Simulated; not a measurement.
# Hg2Se2, r2SCAN: a self-consistent calculation at fixed positions

Program: an electronic-structure code (development build), plane waves with its own PAW datasets. The cell is a known structure type with other elements put in, at an estimated volume. It was generated, and needn't be a real material.

## Input

Lengths are in Å, energies in eV and positions fractional. Keys for the starting density, mixing and convergence are left out.

```yaml
crystal:
  lattice:
    - [4.296701, 0.0, 0.0]
    - [-2.148351, 3.721053, 0.0]
    - [0.0, 0.0, 7.014615]
  atoms:
    - { symbol: Hg, position: [0.33333, 0.66667, 0.0] }
    - { symbol: Hg, position: [0.66666, 0.33333, 0.5] }
    - { symbol: Se, position: [0.33333, 0.66667, 0.385] }
    - { symbol: Se, position: [0.66666, 0.33333, 0.885] }
kpoints:
  mp_grid: { grid: [5, 5, 3], shift: [0.0, 0.0, 0.5] }
magnetization:
  spin_polarized: false
scf:
  occupations: { method: fermi_dirac }
  lower_state_search: "off"
hamiltonian:
  pseudopotentials: { kind: paw }
  xc: r2scan
basis:
  ecutwfc: 500
```

## Result

- Free energy: -38612.8146 eV per cell, -9653.2037 eV per atom (its zero depends on the PAW datasets)
- Energy extrapolated to zero smearing: -38612.8132 eV per cell
- Valence electrons: 72
- k-points at the start of the run: 10
- Spin: not polarised

Electrons near each atom are the smooth valence density's integral over a sphere (radii in Å: Hg 1.40, Se 1.40). The spheres may overlap, only waves up to 11 Å⁻¹ are summed, and the values aren't ionic charges.

| Atom | Electrons |
|---|---|
| Hg 1 | 18.63 |
| Hg 2 | 18.63 |
| Se 3 | 15.11 |
| Se 4 | 15.11 |

Long-wave Fourier components of the smooth valence density, as the integral over the cell of the density times exp(-iG·r), in electrons:

| h k l | d, Å | Re | Im |
|---|---|---|---|
| 0 1 0 | 3.721 | -26.8 | 0.00 |
| 1 0 0 | 3.721 | -26.8 | 0.00 |
| 1 -1 0 | 3.721 | -26.8 | 0.00 |
| 0 0 2 | 3.507 | 31.0 | 23.6 |
| 0 1 1 | 3.287 | 13.2 | 8.25 |
| 0 1 -1 | 3.287 | -13.2 | 8.25 |
| 1 0 1 | 3.287 | -13.2 | -8.25 |
| 1 0 -1 | 3.287 | 13.2 | -8.25 |
| 1 -1 1 | 3.287 | 13.2 | 8.25 |
| 1 -1 -1 | 3.287 | -13.2 | 8.25 |
| 0 1 2 | 2.552 | -11.9 | -9.60 |
| 0 1 -2 | 2.552 | -11.9 | 9.60 |
| 1 0 2 | 2.552 | -11.9 | -9.60 |
| 1 0 -2 | 2.552 | -11.9 | 9.60 |

This state isn't known to be the ground state.
